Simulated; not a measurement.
# Ge2K6, a composed functional: a self-consistent calculation at fixed positions

Program: an electronic-structure code (development build), plane waves with its own PAW datasets. The cell is a known structure type with other elements put in, then strained and with its atoms displaced. It was generated, and needn't be a real material.

## Input

Lengths are in Å, energies in eV and positions fractional. Keys for the starting density, mixing and convergence are left out.

```yaml
crystal:
  lattice:
    - [3.059602, 5.025675, -0.02497]
    - [-3.080319, 5.037636, 0.054953]
    - [-0.141436, 0.030634, 10.548702]
  atoms:
    - { symbol: Ge, position: [0.383778, 0.384197, 0.247759] }
    - { symbol: Ge, position: [0.669225, 0.689945, 0.740703] }
    - { symbol: K, position: [0.898886, 0.051557, 0.245532] }
    - { symbol: K, position: [0.949992, 0.080455, 0.768986] }
    - { symbol: K, position: [0.35557, 0.248578, 0.575655] }
    - { symbol: K, position: [0.626862, 0.694531, 0.049272] }
    - { symbol: K, position: [0.385887, 0.340997, 0.923623] }
    - { symbol: K, position: [0.698991, 0.656189, 0.393472] }
kpoints:
  mp_grid: { grid: [4, 4, 2], shift: [0.0, 0.0, 0.5] }
magnetization:
  spin_polarized: false
scf:
  occupations: { method: fermi_dirac }
  lower_state_search: "off"
hamiltonian:
  pseudopotentials: { kind: paw }
  xc: { exchange: { slater: 0.72, rpw86: 0.28 }, correlation: pbe }
basis:
  ecutwfc: 420
```

## Result

- Free energy: -17428.8857 eV per cell, -2178.6107 eV per atom (its zero depends on the PAW datasets)
- Energy extrapolated to zero smearing: -17428.7281 eV per cell
- Valence electrons: 82
- k-points at the start of the run: 16
- Spin: not polarised

Electrons near each atom are the smooth valence density's integral over a sphere (radii in Å: Ge 1.40, K 1.40). The spheres may overlap, only waves up to 11 Å⁻¹ are summed, and the values aren't ionic charges.

| Atom | Electrons |
|---|---|
| Ge 1 | 12.65 |
| Ge 2 | 12.61 |
| K 3 | 7.90 |
| K 4 | 7.85 |
| K 5 | 7.82 |
| K 6 | 7.85 |
| K 7 | 7.84 |
| K 8 | 7.82 |

Long-wave Fourier components of the smooth valence density, as its integral over the cell times exp(-iG·r), in electrons:

| h k l | d, Å | Re | Im |
|---|---|---|---|
| 0 0 1 | 10.546 | 2.03 | -0.12 |
| 0 0 2 | 5.273 | -23.1 | 2.28 |
| 0 1 0 | 5.249 | -11.1 | -2.86 |
| 1 0 0 | 5.231 | -19.7 | 10.4 |
| 1 1 0 | 5.032 | -6.74 | 2.86 |
| 0 1 1 | 4.748 | -8.37 | 6.76 |
| 1 0 -1 | 4.723 | 4.06 | -2.56 |
| 0 1 -1 | 4.652 | 5.29 | -3.96 |
| 1 0 1 | 4.650 | -9.04 | 2.60 |
| 1 1 1 | 4.551 | 19.8 | -6.87 |
| 1 1 -1 | 4.531 | -8.44 | 9.28 |
| 0 1 2 | 3.769 | -3.75 | -1.80 |
| 1 0 -2 | 3.750 | -2.52 | -9.46 |
| 1 0 2 | 3.678 | -8.36 | -5.81 |

This state isn't known to be the ground state.
